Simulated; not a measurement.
# TlZnN3O6, r2SCAN: a self-consistent calculation at fixed positions

Program: an electronic-structure code (development build), plane waves with its own PAW datasets. The cell is a known structure type with other elements put in, at an estimated volume. It was generated, and needn't be a real material.

## Input

Lengths are in Å, energies in eV and positions fractional. Keys for the starting density, mixing and convergence are left out.

```yaml
crystal:
  lattice:
    - [5.203484, 0.0, 0.0]
    - [0.0, 5.203484, 0.0]
    - [0.0, 0.0, 5.203484]
  atoms:
    - { symbol: Tl, position: [0.0, 0.0, 0.0] }
    - { symbol: Zn, position: [0.5, 0.5, 0.5] }
    - { symbol: "N", position: [0.0, 0.5, 0.5] }
    - { symbol: "N", position: [0.5, 0.0, 0.5] }
    - { symbol: "N", position: [0.5, 0.5, 0.0] }
    - { symbol: O, position: [0.0, 0.24, 0.5] }
    - { symbol: O, position: [0.0, 0.76, 0.5] }
    - { symbol: O, position: [0.5, 0.0, 0.24] }
    - { symbol: O, position: [0.5, 0.0, 0.76] }
    - { symbol: O, position: [0.24, 0.5, 0.0] }
    - { symbol: O, position: [0.76, 0.5, 0.0] }
kpoints:
  mp_grid: { grid: [4, 4, 4], shift: [0.0, 0.0, 0.0] }
magnetization:
  spin_polarized: false
scf:
  occupations: { method: fermi_dirac, width: 0.021 }
  lower_state_search: "off"
hamiltonian:
  pseudopotentials: { kind: paw }
  xc: r2scan
basis:
  ecutwfc: 500
```

## Result

- Free energy: -19324.0693 eV per cell, -1756.7336 eV per atom (its zero depends on the PAW datasets)
- Energy extrapolated to zero smearing: -19324.0598 eV per cell
- Valence electrons: 76
- k-points at the start of the run: 11
- Spin: not polarised

Electrons near each atom are the smooth valence density's integral over a sphere (radii in Å: Tl 1.40, Zn 1.40, N 1.02, O 0.95). The spheres may overlap, only waves up to 11 Å⁻¹ are summed, and the values aren't ionic charges.

| Atom | Electrons |
|---|---|
| Tl 1 | 11.12 |
| Zn 2 | 10.81 |
| N 3 | 5.31 |
| N 4 | 5.31 |
| N 5 | 5.31 |
| O 6 | 5.65 |
| O 7 | 5.65 |
| O 8 | 5.65 |
| O 9 | 5.65 |
| O 10 | 5.65 |
| O 11 | 5.65 |

Long-wave Fourier components of the smooth valence density, as its integral over the cell times exp(-iG·r), in electrons:

| h k l | d, Å | Re | Im |
|---|---|---|---|
| 0 0 1 | 5.204 | -3.69 | 0.00 |
| 0 1 0 | 5.204 | -3.69 | 0.00 |
| 1 0 0 | 5.204 | -3.69 | 0.00 |
| 0 1 1 | 3.679 | 4.38 | 0.00 |
| 0 1 -1 | 3.679 | 4.38 | 0.00 |
| 1 0 1 | 3.679 | 4.38 | 0.00 |
| 1 0 -1 | 3.679 | 4.38 | 0.00 |
| 1 1 0 | 3.679 | 4.38 | 0.00 |
| 1 -1 0 | 3.679 | 4.38 | 0.00 |
| 1 1 1 | 3.004 | 6.13 | 0.00 |
| 1 1 -1 | 3.004 | 6.13 | 0.00 |
| 1 -1 1 | 3.004 | 6.13 | 0.00 |
| 1 -1 -1 | 3.004 | 6.13 | 0.00 |
| 0 0 2 | 2.602 | 29.3 | 0.00 |

This state isn't known to be the ground state.
